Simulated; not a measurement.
# Ni4P4S4Se, r2SCAN: a self-consistent calculation at fixed positions

Program: an electronic-structure code (development build), plane waves with its own PAW datasets. The cell is a crystal's, with a point defect. It was generated, and needn't be a real material.

## Input

Lengths are in Å, energies in eV and positions fractional. Keys for the starting density, mixing and convergence are left out.

```yaml
crystal:
  lattice:
    - [6.019093, -0.006277, -0.054356]
    - [-0.006277, 5.860939, 0.003096]
    - [-0.054356, 0.003096, 5.866382]
  atoms:
    - { symbol: Ni, position: [0.9989, 0.999612, 0.997118] }
    - { symbol: Ni, position: [0.489404, 0.010054, 0.512625] }
    - { symbol: Ni, position: [0.497424, 0.504616, 0.002392] }
    - { symbol: Ni, position: [0.999687, 0.515004, 0.500563] }
    - { symbol: P, position: [0.608537, 0.613264, 0.616077] }
    - { symbol: P, position: [0.864644, 0.388441, 0.107995] }
    - { symbol: P, position: [0.104322, 0.887059, 0.389321] }
    - { symbol: P, position: [0.399279, 0.112719, 0.890663] }
    - { symbol: S, position: [0.376582, 0.382974, 0.388296] }
    - { symbol: S, position: [0.099452, 0.613224, 0.889357] }
    - { symbol: S, position: [0.892779, 0.121256, 0.613344] }
    - { symbol: S, position: [0.605395, 0.882535, 0.110098] }
    - { symbol: Se, position: [0.236007, 0.262694, 0.149924] }
kpoints:
  mp_grid: { grid: [3, 3, 3], shift: [0.5, 0.5, 0.0] }
magnetization:
  spin_polarized: false
scf:
  occupations: { method: fermi_dirac }
  lower_state_search: "off"
hamiltonian:
  pseudopotentials: { kind: paw }
  xc: r2scan
basis:
  ecutwfc: 500
```

## Result

- Free energy: -35513.4858 eV per cell, -2731.8066 eV per atom (its zero depends on the PAW datasets)
- Energy extrapolated to zero smearing: -35513.3562 eV per cell
- Valence electrons: 132
- k-points at the start of the run: 14
- Spin: not polarised

Electrons near each atom are the smooth valence density's integral over a sphere (radii in Å: Ni 1.38, P 1.39, S 1.32, Se 1.40). The spheres may overlap, only waves up to 11 Å⁻¹ are summed, and the values aren't ionic charges.

| Atom | Electrons |
|---|---|
| Ni 1 | 17.77 |
| Ni 2 | 17.57 |
| Ni 3 | 17.88 |
| Ni 4 | 17.62 |
| P 5 | 4.29 |
| P 6 | 4.50 |
| P 7 | 4.42 |
| P 8 | 5.02 |
| S 9 | 6.35 |
| S 10 | 5.34 |
| S 11 | 5.29 |
| S 12 | 5.34 |
| Se 13 | 16.61 |

Long-wave Fourier components of the smooth valence density, as its integral over the cell times exp(-iG·r), in electrons:

| h k l | d, Å | Re | Im |
|---|---|---|---|
| 1 0 0 | 6.018 | 1.24 | -14.9 |
| 0 0 1 | 5.866 | 8.56 | -9.79 |
| 0 1 0 | 5.861 | -1.21 | -13.1 |
| 1 0 -1 | 4.239 | 10.5 | -6.47 |
| 1 -1 0 | 4.203 | 12.6 | 0.87 |
| 1 1 0 | 4.194 | -12.9 | 2.78 |
| 1 0 1 | 4.163 | -10.4 | -5.46 |
| 0 1 1 | 4.148 | -10.7 | -2.97 |
| 0 1 -1 | 4.144 | 9.43 | -7.65 |
| 1 -1 -1 | 3.439 | 53.0 | 16.1 |
| 1 1 -1 | 3.431 | 41.5 | -10.7 |
| 1 -1 1 | 3.395 | 56.2 | -6.99 |
| 1 1 1 | 3.393 | 41.6 | 7.77 |
| 2 0 0 | 3.009 | 46.8 | 0.81 |

This state isn't known to be the ground state.
